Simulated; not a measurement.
# TiCs2Cl6Al4Sr, a composed functional: a self-consistent calculation at fixed positions

Program: an electronic-structure code (development build), plane waves with its own PAW datasets. The cell is a stack of two films. It was generated, and needn't be a real material.

## Input

Lengths are in Å, energies in eV and positions fractional. Keys for the starting density, mixing and convergence are left out.

```yaml
crystal:
  lattice:
    - [6.871614, 0.004414, 0.006733]
    - [-3.439664, -6.032457, -0.001852]
    - [0.009886, -0.002544, 10.092854]
  atoms:
    - { symbol: Ti, position: [0.484328, 0.274938, 0.34624] }
    - { symbol: Cs, position: [0.137266, 0.603093, 0.496338] }
    - { symbol: Cs, position: [0.804711, 0.952892, 0.188539] }
    - { symbol: Cl, position: [0.607377, 0.578196, 0.489877] }
    - { symbol: Cl, position: [0.77635, 0.424717, 0.161336] }
    - { symbol: Cl, position: [0.338561, 0.971846, 0.191899] }
    - { symbol: Cl, position: [0.17877, 0.107888, 0.472298] }
    - { symbol: Cl, position: [0.603064, 0.120342, 0.496115] }
    - { symbol: Cl, position: [0.320758, 0.425633, 0.18432] }
    - { symbol: Al, position: [0.613352, 0.146014, 0.762418] }
    - { symbol: Al, position: [0.109423, 0.158276, 0.757718] }
    - { symbol: Al, position: [0.528322, 0.488326, 0.904129] }
    - { symbol: Al, position: [0.716211, 0.864555, 0.906521] }
    - { symbol: Sr, position: [0.156121, 0.695572, 0.900742] }
kpoints:
  mp_grid: { grid: [3, 3, 2], shift: [0.5, 0.0, 0.5] }
magnetization:
  spin_polarized: false
scf:
  occupations: { method: gaussian, width: 0.2445 }
  lower_state_search: "off"
hamiltonian:
  pseudopotentials: { kind: paw }
  xc: { exchange: { b88: 0.21, pbe: 0.79 }, correlation: lda }
basis:
  ecutwfc: 420
```

## Result

- Free energy: -26400.1528 eV per cell, -1885.7252 eV per atom (its zero depends on the PAW datasets)
- Energy extrapolated to zero smearing: -26400.0309 eV per cell
- Valence electrons: 94
- k-points at the start of the run: 9
- Spin: not polarised

Electrons near each atom are the smooth valence density's integral over a sphere (radii in Å: Ti 1.40, Cs 1.40, Cl 1.28, Al 1.40, Sr 1.40). The spheres may overlap, only waves up to 11 Å⁻¹ are summed, and the values aren't ionic charges.

| Atom | Electrons |
|---|---|
| Ti 1 | 11.16 |
| Cs 2 | 6.71 |
| Cs 3 | 6.74 |
| Cl 4 | 6.29 |
| Cl 5 | 6.26 |
| Cl 6 | 6.30 |
| Cl 7 | 6.34 |
| Cl 8 | 6.35 |
| Cl 9 | 6.27 |
| Al 10 | 1.75 |
| Al 11 | 1.72 |
| Al 12 | 1.91 |
| Al 13 | 2.13 |
| Sr 14 | 7.94 |

Long-wave Fourier components of the smooth valence density, as its integral over the cell times exp(-iG·r), in electrons:

| h k l | d, Å | Re | Im |
|---|---|---|---|
| 0 0 1 | 10.093 | -10.6 | -23.1 |
| 0 1 0 | 6.030 | -2.55 | -8.12 |
| 1 -1 0 | 5.974 | -1.71 | -13.6 |
| 1 0 0 | 5.967 | -13.3 | -6.42 |
| 0 1 1 | 5.178 | -12.7 | 10.9 |
| 0 1 -1 | 5.176 | 11.6 | 11.9 |
| 1 -1 1 | 5.144 | -12.1 | 0.32 |
| 1 0 1 | 5.141 | 10.3 | 12.7 |
| 1 -1 -1 | 5.138 | 4.03 | 13.2 |
| 1 0 -1 | 5.132 | 7.20 | -9.97 |
| 0 0 2 | 5.046 | 4.13 | 5.76 |
| 0 1 2 | 3.871 | -3.35 | 4.92 |
| 0 1 -2 | 3.869 | -4.93 | 8.27 |
| 1 -1 2 | 3.858 | 4.96 | -0.14 |

This state isn't known to be the ground state.
